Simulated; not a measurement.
# Mn2Si2, a composed functional: a self-consistent calculation at fixed positions

Program: an electronic-structure code (development build), plane waves with its own PAW datasets. The cell is a crystal's, with a point defect. It was generated, and needn't be a real material.

## Input

Lengths are in Å, energies in eV and positions fractional. Keys for the starting density, mixing and convergence are left out.

```yaml
crystal:
  lattice:
    - [-0.013551, 3.983966, -0.002206]
    - [4.06694, -0.013551, 0.089823]
    - [1.908852, 1.988102, -5.343327]
  atoms:
    - { symbol: Mn, position: [0.756802, 0.26403, 0.503012], spin: 4.5 }
    - { symbol: Mn, position: [0.219864, 0.789857, 0.519964], spin: -4.5 }
    - { symbol: Si, position: [0.380183, 0.406348, 0.242855], spin: 0.0 }
    - { symbol: Si, position: [0.6009, 0.628171, 0.815887], spin: 0.0 }
kpoints:
  mp_grid: { grid: [3, 3, 2], shift: [0, 0, 0] }
magnetization:
  spin_polarized: true
scf:
  occupations: { method: fermi_dirac }
hamiltonian:
  pseudopotentials: { kind: paw }
  xc:
    exchange: hjs_pbesol
    correlation: pbesol
    exx: { coeff: 0.225, omega: 0.262 }
basis:
  ecutwfc: 420
```

## Result

The hybrid ran on the mesh above. Its free energy and density were then corrected to a 5×5×4 mesh, by adding the change that a PBEsol run showed between the two meshes.

- Free energy: -9000.7724 eV per cell, -2250.1931 eV per atom (its zero depends on the PAW datasets)
- Valence electrons: 38
- k-points at the start of the run: 10
- Spin: collinear
- Total spin moment of the cell: about 0.0 μB

Electrons near each atom are the smooth valence density's integral over a sphere (radii in Å: Mn 1.40, Si 1.40). The spheres may overlap, only waves up to 11 Å⁻¹ are summed, and the values aren't ionic charges. The spin moments are the program's own, from other spheres that don't overlap.

| Atom | Electrons | Spin moment, μB |
|---|---|---|
| Mn 1 | 14.26 | 3.85 |
| Mn 2 | 14.24 | -3.90 |
| Si 3 | 3.52 | -0.03 |
| Si 4 | 3.32 | 0.04 |

Long-wave Fourier components of the smooth valence density, as its integral over the cell times exp(-iG·r), in electrons:

| h k l | d, Å | Re | Im |
|---|---|---|---|
| 0 0 1 | 5.383 | -24.9 | 1.62 |
| 0 1 0 | 3.858 | -0.90 | -0.05 |
| 0 1 1 | 3.748 | -5.67 | 1.58 |
| 1 0 1 | 3.737 | -4.17 | 0.38 |
| 1 0 0 | 3.735 | 0.09 | 0.01 |
| 1 -1 0 | 2.854 | -17.2 | -4.41 |
| 1 1 1 | 2.835 | -17.8 | 2.90 |
| 0 1 -1 | 2.751 | 0.32 | 0.09 |
| 0 0 2 | 2.692 | 17.7 | -2.28 |
| 1 0 2 | 2.668 | 0.84 | -0.22 |
| 1 0 -1 | 2.665 | -2.48 | -0.35 |
| 0 1 2 | 2.633 | 4.02 | -1.39 |
| 1 -1 1 | 2.555 | 18.3 | 3.10 |
| 1 1 0 | 2.540 | 18.5 | -1.76 |

This state isn't known to be the ground state.
